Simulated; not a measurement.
# Sr2NBr, r2SCAN: a self-consistent calculation at fixed positions

Program: an electronic-structure code (development build), plane waves with its own PAW datasets. The cell matches entry 1528372 of the Crystallography Open Database, at 0.972 times its volume per atom.

## Input

Lengths are in Å, energies in eV and positions fractional. Keys for the starting density, mixing and convergence are left out.

```yaml
crystal:
  lattice:
    - [3.89525, 0.0, 0.0]
    - [-1.947625, 3.373387, 0.0]
    - [0.0, -2.248921, 7.210561]
  atoms:
    - { symbol: Sr, position: [0.2277, 0.4554, 0.6831] }
    - { symbol: Sr, position: [0.7723, 0.5446, 0.3169] }
    - { symbol: "N", position: [0.5, 0.0, 0.5] }
    - { symbol: Br, position: [0.0, 0.0, 0.0] }
kpoints:
  mp_grid: { grid: [5, 6, 3], shift: [0.5, 0.0, 0.0] }
magnetization:
  spin_polarized: false
scf:
  occupations: { method: cold, width: 0.1968 }
  lower_state_search: "off"
hamiltonian:
  pseudopotentials: { kind: paw }
  xc: r2scan
basis:
  ecutwfc: 500
```

## Result

- Free energy: -10293.9697 eV per cell, -2573.4924 eV per atom (its zero depends on the PAW datasets)
- Energy extrapolated to zero smearing: -10293.9697 eV per cell
- Valence electrons: 32
- k-points at the start of the run: 46
- Spin: not polarised

Electrons near each atom are the smooth valence density's integral over a sphere (radii in Å: Sr 1.40, N 1.02, Br 1.40). The spheres may overlap, only waves up to 11 Å⁻¹ are summed, and the values aren't ionic charges.

| Atom | Electrons |
|---|---|
| Sr 1 | 8.13 |
| Sr 2 | 8.13 |
| N 3 | 4.73 |
| Br 4 | 6.18 |

Long-wave Fourier components of the smooth valence density, as its integral over the cell times exp(-iG·r), in electrons:

| h k l | d, Å | Re | Im |
|---|---|---|---|
| 0 0 1 | 7.211 | -5.83 | 0.00 |
| 0 0 2 | 3.605 | 0.52 | 0.00 |
| 1 0 0 | 3.333 | 0.94 | 0.00 |
| 1 -1 0 | 3.333 | 0.94 | 0.00 |
| 0 1 -1 | 3.333 | 0.94 | 0.00 |
| 0 1 0 | 3.220 | -2.61 | 0.00 |
| 1 0 -1 | 3.220 | -2.61 | 0.00 |
| 1 -1 1 | 3.220 | -2.61 | 0.00 |
| 0 1 -2 | 2.862 | 13.6 | 0.00 |
| 1 0 1 | 2.862 | 13.6 | 0.00 |
| 1 -1 -1 | 2.862 | 13.6 | 0.00 |
| 0 1 1 | 2.660 | 4.24 | 0.00 |
| 1 0 -2 | 2.660 | 4.24 | 0.00 |
| 1 -1 2 | 2.660 | 4.24 | 0.00 |

This state isn't known to be the ground state.
